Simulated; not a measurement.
# Ca4C6Li2H2, r2SCAN: a self-consistent calculation at fixed positions

Program: an electronic-structure code (development build), plane waves with its own PAW datasets. The cell is strained, with displaced atoms. It was generated, and needn't be a real material.

## Input

Lengths are in Å, energies in eV and positions fractional. Keys for the starting density, mixing and convergence are left out.

```yaml
crystal:
  lattice:
    - [6.932596, 0.050325, 0.053095]
    - [0.050325, 6.82292, 0.053457]
    - [0.029193, 0.029392, 3.72991]
  atoms:
    - { symbol: Ca, position: [0.178418, 0.681286, 0.505901] }
    - { symbol: Ca, position: [0.3134, 0.171548, 0.489778] }
    - { symbol: Ca, position: [0.827256, 0.31831, 0.48708] }
    - { symbol: Ca, position: [0.684144, 0.818344, 0.493039] }
    - { symbol: C, position: [0.638131, 0.132836, 0.007078] }
    - { symbol: C, position: [0.869655, 0.631715, 0.983134] }
    - { symbol: C, position: [0.357336, 0.865544, 0.000819] }
    - { symbol: C, position: [0.141225, 0.349054, 0.993461] }
    - { symbol: C, position: [0.994115, 0.500522, 0.989489] }
    - { symbol: C, position: [0.498206, 0.007503, 0.986839] }
    - { symbol: Li, position: [0.99394, 0.991361, 0.998982] }
    - { symbol: Li, position: [0.496211, 0.504761, 0.000329] }
    - { symbol: H, position: [0.002474, 0.004915, 0.509446] }
    - { symbol: H, position: [0.510866, 0.495035, 0.506962] }
kpoints:
  mp_grid: { grid: [3, 3, 5], shift: [0.5, 0.5, 0.5] }
magnetization:
  spin_polarized: false
scf:
  occupations: { method: fermi_dirac }
  lower_state_search: "off"
hamiltonian:
  pseudopotentials: { kind: paw }
  xc: r2scan
basis:
  ecutwfc: 500
```

## Result

- Free energy: -9243.4306 eV per cell, -660.2450 eV per atom (its zero depends on the PAW datasets)
- Energy extrapolated to zero smearing: -9243.4305 eV per cell
- Valence electrons: 72
- k-points at the start of the run: 23
- Spin: not polarised

Electrons near each atom are the smooth valence density's integral over a sphere (radii in Å: Ca 1.40, C 1.06, Li 1.40, H 0.66). The spheres may overlap, only waves up to 11 Å⁻¹ are summed, and the values aren't ionic charges.

| Atom | Electrons |
|---|---|
| Ca 1 | 8.52 |
| Ca 2 | 8.57 |
| Ca 3 | 8.53 |
| Ca 4 | 8.51 |
| C 5 | 4.19 |
| C 6 | 4.38 |
| C 7 | 4.04 |
| C 8 | 3.94 |
| C 9 | 4.74 |
| C 10 | 4.66 |
| Li 11 | 2.81 |
| Li 12 | 2.76 |
| H 13 | 0.68 |
| H 14 | 0.67 |

Long-wave Fourier components of the smooth valence density, as its integral over the cell times exp(-iG·r), in electrons:

| h k l | d, Å | Re | Im |
|---|---|---|---|
| 1 0 0 | 6.931 | 1.12 | -0.32 |
| 0 1 0 | 6.822 | 0.77 | -0.07 |
| 1 1 0 | 4.897 | -11.3 | -0.85 |
| 1 -1 0 | 4.827 | -10.8 | -0.38 |
| 0 0 1 | 3.729 | -6.44 | -0.19 |
| 2 0 0 | 3.466 | -7.28 | 0.51 |
| 0 2 0 | 3.411 | -6.76 | -0.81 |
| 1 0 1 | 3.305 | -0.07 | 0.53 |
| 0 1 1 | 3.294 | -1.09 | -0.72 |
| 1 0 -1 | 3.263 | -1.00 | -0.43 |
| 0 1 -1 | 3.251 | 0.82 | 0.23 |
| 2 1 0 | 3.108 | 7.30 | -0.31 |
| 1 2 0 | 3.078 | -9.47 | 0.68 |
| 2 -1 0 | 3.072 | -9.11 | -0.13 |

This state isn't known to be the ground state.
